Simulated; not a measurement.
# Ge6Zn2S8Li4Cu4Se8, PBE: a self-consistent calculation at fixed positions

Program: an electronic-structure code (development build), plane waves with its own PAW datasets. The cell is a stack of two films. It was generated, and needn't be a real material.

## Input

Lengths are in Å, energies in eV and positions fractional. Keys for the starting density, mixing and convergence are left out.

```yaml
crystal:
  lattice:
    - [6.344274, 0.100324, -0.039403]
    - [-0.166985, -7.722523, 0.040884]
    - [-0.084968, -0.072782, 13.723794]
  atoms:
    - { symbol: Ge, position: [0.785763, 0.900576, 0.360894] }
    - { symbol: Ge, position: [0.296928, 0.388815, 0.07054] }
    - { symbol: Zn, position: [0.277817, 0.649078, 0.297671] }
    - { symbol: Zn, position: [0.767528, 0.161533, 0.146488] }
    - { symbol: S, position: [0.141288, 0.890024, 0.35153] }
    - { symbol: S, position: [0.622465, 0.389287, 0.085703] }
    - { symbol: S, position: [0.636397, 0.694785, 0.309532] }
    - { symbol: S, position: [0.144608, 0.18558, 0.139624] }
    - { symbol: S, position: [0.636694, 0.929576, 0.06437] }
    - { symbol: S, position: [0.137248, 0.402866, 0.376741] }
    - { symbol: S, position: [0.664938, 0.162905, 0.284387] }
    - { symbol: S, position: [0.149945, 0.64021, 0.152524] }
    - { symbol: Li, position: [0.236871, 0.158109, 0.299132] }
    - { symbol: Li, position: [0.763735, 0.676516, 0.148179] }
    - { symbol: Li, position: [0.263563, 0.879745, 0.058994] }
    - { symbol: Li, position: [0.794691, 0.389743, 0.3544] }
    - { symbol: Cu, position: [0.5444, 0.598346, 0.622585] }
    - { symbol: Cu, position: [0.825914, 0.07842, 0.875286] }
    - { symbol: Cu, position: [0.023715, 0.837828, 0.637245] }
    - { symbol: Cu, position: [0.357163, 0.317303, 0.861188] }
    - { symbol: Ge, position: [0.550503, 0.089527, 0.626669] }
    - { symbol: Ge, position: [0.863629, 0.588298, 0.88023] }
    - { symbol: Ge, position: [0.043764, 0.369908, 0.640887] }
    - { symbol: Ge, position: [0.390984, 0.844082, 0.883635] }
    - { symbol: Se, position: [0.211751, 0.109262, 0.548815] }
    - { symbol: Se, position: [0.513074, 0.592058, 0.807476] }
    - { symbol: Se, position: [0.720109, 0.819115, 0.565391] }
    - { symbol: Se, position: [0.068055, 0.359024, 0.830425] }
    - { symbol: Se, position: [0.179137, 0.589869, 0.56802] }
    - { symbol: Se, position: [0.554847, 0.116792, 0.819761] }
    - { symbol: Se, position: [0.704583, 0.398833, 0.569989] }
    - { symbol: Se, position: [0.021496, 0.878514, 0.802089] }
kpoints:
  mp_grid: { grid: [3, 3, 2], shift: [0.0, 0.5, 0.0] }
magnetization:
  spin_polarized: false
scf:
  occupations: { method: fermi_dirac }
  lower_state_search: "off"
hamiltonian:
  pseudopotentials: { kind: paw }
  xc: pbe
basis:
  ecutwfc: 420
```

## Result

- Free energy: -110700.2247 eV per cell, -3459.3820 eV per atom (its zero depends on the PAW datasets)
- Energy extrapolated to zero smearing: -110700.0608 eV per cell
- Valence electrons: 372
- k-points at the start of the run: 10
- Spin: not polarised

Electrons near each atom are the smooth valence density's integral over a sphere (radii in Å: Ge 1.40, Zn 1.40, S 1.32, Li 1.40, Cu 1.40, Se 1.40). The spheres may overlap, only waves up to 11 Å⁻¹ are summed, and the values aren't ionic charges.

| Atom | Electrons |
|---|---|
| Ge 1 | 13.31 |
| Ge 2 | 13.39 |
| Zn 3 | 11.77 |
| Zn 4 | 12.02 |
| S 5 | 5.40 |
| S 6 | 5.57 |
| S 7 | 5.70 |
| S 8 | 5.56 |
| S 9 | 5.31 |
| S 10 | 5.30 |
| S 11 | 5.55 |
| S 12 | 5.42 |
| Li 13 | 3.14 |
| Li 14 | 2.85 |
| Li 15 | 2.82 |
| Li 16 | 3.12 |
| Cu 17 | 19.27 |
| Cu 18 | 19.21 |
| Cu 19 | 18.87 |
| Cu 20 | 19.51 |
| Ge 21 | 12.80 |
| Ge 22 | 12.84 |
| Ge 23 | 13.22 |
| Ge 24 | 12.87 |
| Se 25 | 14.93 |
| Se 26 | 15.20 |
| Se 27 | 15.35 |
| Se 28 | 15.71 |
| Se 29 | 15.28 |
| Se 30 | 15.94 |
| Se 31 | 15.40 |
| Se 32 | 15.20 |

Long-wave Fourier components of the smooth valence density, as its integral over the cell times exp(-iG·r), in electrons:

| h k l | d, Å | Re | Im |
|---|---|---|---|
| 0 0 1 | 13.723 | -15.9 | 95.5 |
| 0 1 0 | 7.719 | -5.18 | 0.14 |
| 0 0 2 | 6.861 | -18.9 | -3.58 |
| 0 1 1 | 6.757 | 5.42 | -39.0 |
| 0 1 -1 | 6.698 | 2.32 | -29.6 |
| 1 0 0 | 6.340 | -2.18 | 5.07 |
| 1 0 -1 | 5.782 | -11.3 | -3.71 |
| 1 0 1 | 5.729 | -14.4 | -9.03 |
| 0 1 2 | 5.154 | -3.46 | 15.3 |
| 0 1 -2 | 5.102 | -7.55 | -26.1 |
| 1 -1 0 | 4.992 | 21.3 | 26.0 |
| 1 1 0 | 4.812 | 3.09 | 40.5 |
| 1 -1 -1 | 4.715 | -26.1 | -0.67 |
| 1 0 -2 | 4.685 | -4.19 | -1.95 |

This state isn't known to be the ground state.
